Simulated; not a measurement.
# Rb2TeBr6, PBE: a self-consistent calculation at fixed positions

Program: an electronic-structure code (development build), plane waves with its own PAW datasets. The cell is a known structure type with other elements put in, then strained and with its atoms displaced. It was generated, and needn't be a real material.

## Input

Lengths are in Å, energies in eV and positions fractional. Keys for the starting density, mixing and convergence are left out.

```yaml
crystal:
  lattice:
    - [-0.091245, 5.06353, 5.202464]
    - [5.325161, -0.112847, 5.224066]
    - [5.347706, 5.107677, -0.135393]
  atoms:
    - { symbol: Rb, position: [0.257395, 0.245312, 0.230707] }
    - { symbol: Rb, position: [0.752945, 0.779328, 0.737996] }
    - { symbol: Te, position: [0.031557, 0.977207, 0.005955] }
    - { symbol: Br, position: [0.764501, 0.247975, 0.224164] }
    - { symbol: Br, position: [0.23149, 0.762266, 0.23665] }
    - { symbol: Br, position: [0.242951, 0.768762, 0.762091] }
    - { symbol: Br, position: [0.790874, 0.223277, 0.783687] }
    - { symbol: Br, position: [0.248234, 0.261626, 0.743805] }
    - { symbol: Br, position: [0.800092, 0.746838, 0.196351] }
kpoints:
  mp_grid: { grid: [3, 3, 3], shift: [0.0, 0.5, 0.5] }
magnetization:
  spin_polarized: false
scf:
  occupations: { method: fermi_dirac }
  lower_state_search: "off"
hamiltonian:
  pseudopotentials: { kind: paw }
  xc: pbe
basis:
  ecutwfc: 420
```

## Result

- Free energy: -30219.4456 eV per cell, -3357.7162 eV per atom (its zero depends on the PAW datasets)
- Energy extrapolated to zero smearing: -30219.4456 eV per cell
- Valence electrons: 76
- k-points at the start of the run: 14
- Spin: not polarised

Electrons near each atom are the smooth valence density's integral over a sphere (radii in Å: Rb 1.40, Te 1.40, Br 1.40). The spheres may overlap, only waves up to 11 Å⁻¹ are summed, and the values aren't ionic charges.

| Atom | Electrons |
|---|---|
| Rb 1 | 7.44 |
| Rb 2 | 7.44 |
| Te 3 | 14.55 |
| Br 4 | 6.13 |
| Br 5 | 6.39 |
| Br 6 | 6.20 |
| Br 7 | 6.28 |
| Br 8 | 6.12 |
| Br 9 | 6.20 |

Long-wave Fourier components of the smooth valence density, as its integral over the cell times exp(-iG·r), in electrons:

| h k l | d, Å | Re | Im |
|---|---|---|---|
| 0 0 1 | 6.157 | 18.6 | -0.09 |
| 0 1 0 | 6.126 | 16.5 | 1.58 |
| 1 0 0 | 6.085 | 17.8 | -2.99 |
| 1 1 1 | 5.949 | 15.0 | -1.52 |
| 0 1 1 | 5.381 | 10.2 | 2.69 |
| 1 1 0 | 5.278 | 10.5 | 1.56 |
| 1 0 1 | 5.140 | 10.5 | -1.95 |
| 1 0 -1 | 3.809 | 14.2 | -0.09 |
| 1 -1 0 | 3.742 | 12.9 | -3.48 |
| 0 1 -1 | 3.740 | 13.5 | 0.22 |
| 1 2 1 | 3.728 | 13.1 | 0.11 |
| 1 1 2 | 3.692 | 13.5 | 2.03 |
| 2 1 1 | 3.628 | 13.4 | -1.74 |
| 1 -1 -1 | 3.247 | 12.3 | -3.79 |

This state isn't known to be the ground state.
